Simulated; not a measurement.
# La4Co4Si4, r2SCAN with spin-orbit coupling: a self-consistent calculation at fixed positions

Program: an electronic-structure code (development build), plane waves with its own PAW datasets. The cell is a known structure type with other elements put in, then strained and with its atoms displaced. It was generated, and needn't be a real material.

## Input

Lengths are in Å, energies in eV and positions fractional. Keys for the starting density, mixing and convergence are left out.

```yaml
crystal:
  lattice:
    - [6.718594, -0.035426, 0.042079]
    - [-0.0214, 4.166387, 0.0004]
    - [0.048457, 0.000762, 7.874638]
  atoms:
    - { symbol: La, position: [0.06066, 0.273472, 0.826621] }
    - { symbol: La, position: [0.469731, 0.808197, 0.30768] }
    - { symbol: La, position: [0.514706, 0.23108, 0.669768] }
    - { symbol: La, position: [0.980298, 0.741639, 0.190367] }
    - { symbol: Co, position: [0.145874, 0.200173, 0.444187] }
    - { symbol: Co, position: [0.375151, 0.803202, 0.958509] }
    - { symbol: Co, position: [0.632442, 0.244937, 0.04948] }
    - { symbol: Co, position: [0.859778, 0.711409, 0.545186] }
    - { symbol: Si, position: [0.292099, 0.245269, 0.137968] }
    - { symbol: Si, position: [0.200008, 0.728345, 0.62299] }
    - { symbol: Si, position: [0.753246, 0.220481, 0.384995] }
    - { symbol: Si, position: [0.769922, 0.76378, 0.874581] }
kpoints:
  mp_grid: { grid: [3, 4, 3], shift: [0.5, 0.0, 0.5] }
magnetization:
  noncollinear: true
  spin_orbit: true
scf:
  occupations: { method: fermi_dirac }
hamiltonian:
  pseudopotentials: { kind: paw_fr }
  xc: r2scan
basis:
  ecutwfc: 500
```

## Result

- Free energy: -48079.6227 eV per cell, -4006.6352 eV per atom (its zero depends on the PAW datasets)
- Energy extrapolated to zero smearing: -48079.4200 eV per cell
- Valence electrons: 128
- k-points at the start of the run: 19
- Spin: spinor wavefunctions, with every site's spin moment under 0.01 μB

Electrons near each atom are the smooth valence density's integral over a sphere (radii in Å: La 1.40, Co 1.39, Si 1.40). The spheres may overlap, only waves up to 11 Å⁻¹ are summed, and the values aren't ionic charges.

| Atom | Electrons |
|---|---|
| La 1 | 8.49 |
| La 2 | 8.54 |
| La 3 | 8.39 |
| La 4 | 8.38 |
| Co 5 | 16.66 |
| Co 6 | 16.63 |
| Co 7 | 16.61 |
| Co 8 | 16.66 |
| Si 9 | 3.72 |
| Si 10 | 3.61 |
| Si 11 | 3.59 |
| Si 12 | 3.41 |

Long-wave Fourier components of the smooth valence density, as its integral over the cell times exp(-iG·r), in electrons:

| h k l | d, Å | Re | Im |
|---|---|---|---|
| 0 0 1 | 7.874 | -0.16 | -2.85 |
| 1 0 0 | 6.718 | -2.06 | -2.62 |
| 1 0 1 | 5.142 | -27.0 | 0.49 |
| 1 0 -1 | 5.080 | -26.7 | -1.26 |
| 0 1 0 | 4.166 | 8.37 | -0.82 |
| 0 0 2 | 3.937 | 31.4 | 0.14 |
| 0 1 1 | 3.683 | 1.01 | -4.01 |
| 0 1 -1 | 3.682 | 4.21 | 2.91 |
| 1 -1 0 | 3.557 | -3.99 | -10.7 |
| 1 1 0 | 3.524 | -9.01 | -5.67 |
| 1 0 2 | 3.415 | 17.9 | 4.64 |
| 1 0 -2 | 3.378 | -21.9 | -0.83 |
| 2 0 0 | 3.359 | 4.64 | -0.68 |
| 1 -1 1 | 3.249 | -34.7 | 4.19 |

A later search on this cell and these settings reached a state 65 meV per atom lower, so the state above isn't the ground state.
